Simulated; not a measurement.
# YB2Ru3, r2SCAN: a self-consistent calculation at fixed positions

Program: an electronic-structure code (development build), plane waves with its own PAW datasets. The cell is strained, with displaced atoms. It was generated, and needn't be a real material.

## Input

Lengths are in Å, energies in eV and positions fractional. Keys for the starting density, mixing and convergence are left out.

```yaml
crystal:
  lattice:
    - [5.322934, -0.002823, 0.038382]
    - [-2.663911, 4.869557, 0.129517]
    - [0.021204, 0.094863, 2.91651]
  atoms:
    - { symbol: "Y", position: [0.974232, 0.996923, 0.136908] }
    - { symbol: B, position: [0.342399, 0.690334, 0.020824] }
    - { symbol: B, position: [0.639703, 0.287373, 0.011858] }
    - { symbol: Ru, position: [0.504136, 0.026743, 0.523444] }
    - { symbol: Ru, position: [0.562658, 0.503126, 0.451949] }
    - { symbol: Ru, position: [0.035988, 0.468227, 0.478522] }
kpoints:
  mp_grid: { grid: [4, 4, 6], shift: [0.0, 0.5, 0.0] }
magnetization:
  spin_polarized: false
scf:
  occupations: { method: gaussian, width: 0.2309 }
  lower_state_search: "off"
hamiltonian:
  pseudopotentials: { kind: paw }
  xc: r2scan
basis:
  ecutwfc: 500
```

## Result

- Free energy: -21845.6103 eV per cell, -3640.9351 eV per atom (its zero depends on the PAW datasets)
- Energy extrapolated to zero smearing: -21845.5624 eV per cell
- Valence electrons: 65
- k-points at the start of the run: 48
- Spin: not polarised

Electrons near each atom are the smooth valence density's integral over a sphere (radii in Å: Y 1.40, B 1.15, Ru 1.40). The spheres may overlap, only waves up to 11 Å⁻¹ are summed, and the values aren't ionic charges.

| Atom | Electrons |
|---|---|
| Y 1 | 9.19 |
| B 2 | 3.21 |
| B 3 | 3.78 |
| Ru 4 | 16.03 |
| Ru 5 | 15.74 |
| Ru 6 | 15.67 |

Long-wave Fourier components of the smooth valence density, as the integral over the cell of the density times exp(-iG·r), in electrons:

| h k l | d, Å | Re | Im |
|---|---|---|---|
| 0 1 0 | 4.861 | -6.39 | -4.50 |
| 1 -1 0 | 4.672 | -7.33 | -0.06 |
| 1 0 0 | 4.665 | -7.09 | 3.52 |
| 0 0 1 | 2.912 | -21.7 | -6.91 |
| 1 -2 0 | 2.770 | -2.80 | -4.40 |
| 1 1 0 | 2.766 | -2.74 | -0.34 |
| 2 -1 0 | 2.661 | 2.01 | 13.8 |
| 0 1 1 | 2.571 | 10.1 | 4.39 |
| 1 0 1 | 2.519 | 9.90 | -4.05 |
| 1 -1 -1 | 2.491 | 9.17 | 6.35 |
| 1 -1 1 | 2.452 | 9.45 | -4.29 |
| 0 1 -1 | 2.431 | 9.19 | 1.15 |
| 0 2 0 | 2.430 | 24.4 | 0.00 |
| 1 0 -1 | 2.424 | 7.34 | 1.96 |

This state isn't known to be the ground state.
